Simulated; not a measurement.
# SbSc, a composed functional: a self-consistent calculation at fixed positions

Program: an electronic-structure code (development build), plane waves with its own PAW datasets. The cell is a known structure type with other elements put in, at an estimated volume. It was generated, and needn't be a real material.

## Input

Lengths are in Å, energies in eV and positions fractional. Keys for the starting density, mixing and convergence are left out.

```yaml
crystal:
  lattice:
    - [0.0, 2.858901, 2.858901]
    - [2.858901, 0.0, 2.858901]
    - [2.858901, 2.858901, 0.0]
  atoms:
    - { symbol: Sb, position: [0.5, 0.5, 0.5] }
    - { symbol: Sc, position: [0.0, 0.0, 0.0] }
kpoints:
  mp_grid: { grid: [5, 5, 5], shift: [0.0, 0.0, 0.0] }
magnetization:
  spin_polarized: false
scf:
  occupations: { method: gaussian, width: 0.0214 }
  lower_state_search: "off"
hamiltonian:
  pseudopotentials: { kind: paw }
  xc:
    exchange: { pbe: { weight: 1.0, kappa: 0.665, mu: 0.1402 } }
    correlation: lda
basis:
  ecutwfc: 420
```

## Result

- Free energy: -8606.3682 eV per cell, -4303.1841 eV per atom (its zero depends on the PAW datasets)
- Energy extrapolated to zero smearing: -8606.3677 eV per cell
- Valence electrons: 26
- k-points at the start of the run: 10
- Spin: not polarised

Electrons near each atom are the smooth valence density's integral over a sphere (radii in Å: Sb 1.40, Sc 1.40). The spheres may overlap, only waves up to 11 Å⁻¹ are summed, and the values aren't ionic charges.

| Atom | Electrons |
|---|---|
| Sb 1 | 13.45 |
| Sc 2 | 9.61 |

Long-wave Fourier components of the smooth valence density, as its integral over the cell times exp(-iG·r), in electrons:

| h k l | d, Å | Re | Im |
|---|---|---|---|
| 0 0 1 | 3.301 | -2.85 | 0.00 |
| 0 1 0 | 3.301 | -2.85 | 0.00 |
| 1 0 0 | 3.301 | -2.85 | 0.00 |
| 1 1 1 | 3.301 | -2.85 | 0.00 |
| 0 1 1 | 2.859 | 14.6 | 0.00 |
| 1 0 1 | 2.859 | 14.6 | 0.00 |
| 1 1 0 | 2.859 | 14.6 | 0.00 |
| 0 1 -1 | 2.022 | 10.0 | 0.00 |
| 1 0 -1 | 2.022 | 10.0 | 0.00 |
| 1 1 2 | 2.022 | 10.0 | 0.00 |
| 1 2 1 | 2.022 | 10.0 | 0.00 |
| 1 -1 0 | 2.022 | 10.0 | 0.00 |
| 2 1 1 | 2.022 | 10.0 | 0.00 |
| 0 1 2 | 1.724 | -1.50 | 0.00 |

This state isn't known to be the ground state.
